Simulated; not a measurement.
# BrH3Ba2Fe4Sn2, r2SCAN: a self-consistent calculation at fixed positions

Program: an electronic-structure code (development build), plane waves with its own PAW datasets. The cell is a stack of two films. It was generated, and needn't be a real material.

## Input

Lengths are in Å, energies in eV and positions fractional. Keys for the starting density, mixing and convergence are left out.

```yaml
crystal:
  lattice:
    - [4.239524, -0.062213, -0.035341]
    - [2.17364, -3.684385, -0.065497]
    - [-0.114166, 0.1784, 13.677714]
  atoms:
    - { symbol: Br, position: [0.915892, 0.878343, 0.243143] }
    - { symbol: H, position: [0.258613, 0.199459, 0.041204] }
    - { symbol: H, position: [0.582227, 0.549169, 0.44589] }
    - { symbol: H, position: [0.925268, 0.860664, 0.525578] }
    - { symbol: Ba, position: [0.261145, 0.208022, 0.410863] }
    - { symbol: Ba, position: [0.586928, 0.542683, 0.073175] }
    - { symbol: Fe, position: [0.253125, 0.011163, 0.9188] }
    - { symbol: Fe, position: [0.59036, 0.352913, 0.740898] }
    - { symbol: Fe, position: [0.940319, 0.669972, 0.829697] }
    - { symbol: Fe, position: [0.923808, 0.675984, 0.654441] }
    - { symbol: Sn, position: [0.268078, 0.990511, 0.741373] }
    - { symbol: Sn, position: [0.591272, 0.342222, 0.917005] }
kpoints:
  mp_grid: { grid: [5, 5, 2], shift: [0.0, 0.0, 0.0] }
magnetization:
  spin_polarized: false
scf:
  occupations: { method: fermi_dirac, width: 0.0556 }
  lower_state_search: "off"
hamiltonian:
  pseudopotentials: { kind: paw }
  xc: r2scan
basis:
  ecutwfc: 500
```

## Result

- Free energy: -44783.4086 eV per cell, -3731.9507 eV per atom (its zero depends on the PAW datasets)
- Energy extrapolated to zero smearing: -44783.3390 eV per cell
- Valence electrons: 122
- k-points at the start of the run: 26
- Spin: not polarised

Electrons near each atom are the smooth valence density's integral over a sphere (radii in Å: Br 1.40, H 0.66, Ba 1.40, Fe 1.40, Sn 1.40). The spheres may overlap, only waves up to 11 Å⁻¹ are summed, and the values aren't ionic charges.

| Atom | Electrons |
|---|---|
| Br 1 | 6.15 |
| H 2 | 0.68 |
| H 3 | 0.66 |
| H 4 | 0.61 |
| Ba 5 | 7.37 |
| Ba 6 | 7.79 |
| Fe 7 | 16.30 |
| Fe 8 | 16.15 |
| Fe 9 | 15.92 |
| Fe 10 | 15.51 |
| Sn 11 | 12.79 |
| Sn 12 | 13.18 |

Long-wave Fourier components of the smooth valence density, as its integral over the cell times exp(-iG·r), in electrons:

| h k l | d, Å | Re | Im |
|---|---|---|---|
| 0 0 1 | 13.673 | 22.3 | 54.2 |
| 0 0 2 | 6.836 | -21.6 | 19.3 |
| 0 0 3 | 4.558 | 4.88 | -5.43 |
| 1 1 0 | 3.712 | -1.09 | 0.94 |
| 0 1 0 | 3.651 | -3.09 | 3.64 |
| 1 0 0 | 3.620 | 1.86 | 0.14 |
| 1 1 -1 | 3.608 | 14.7 | -8.39 |
| 1 1 1 | 3.558 | 9.15 | -12.1 |
| 0 1 -1 | 3.550 | 6.98 | 0.88 |
| 0 1 1 | 3.505 | -1.88 | -10.5 |
| 1 0 -1 | 3.500 | -7.63 | -6.01 |
| 1 0 1 | 3.498 | -12.1 | -0.45 |
| 0 0 4 | 3.418 | -2.17 | 20.5 |
| 1 1 -2 | 3.300 | -5.66 | -12.9 |

This state isn't known to be the ground state.
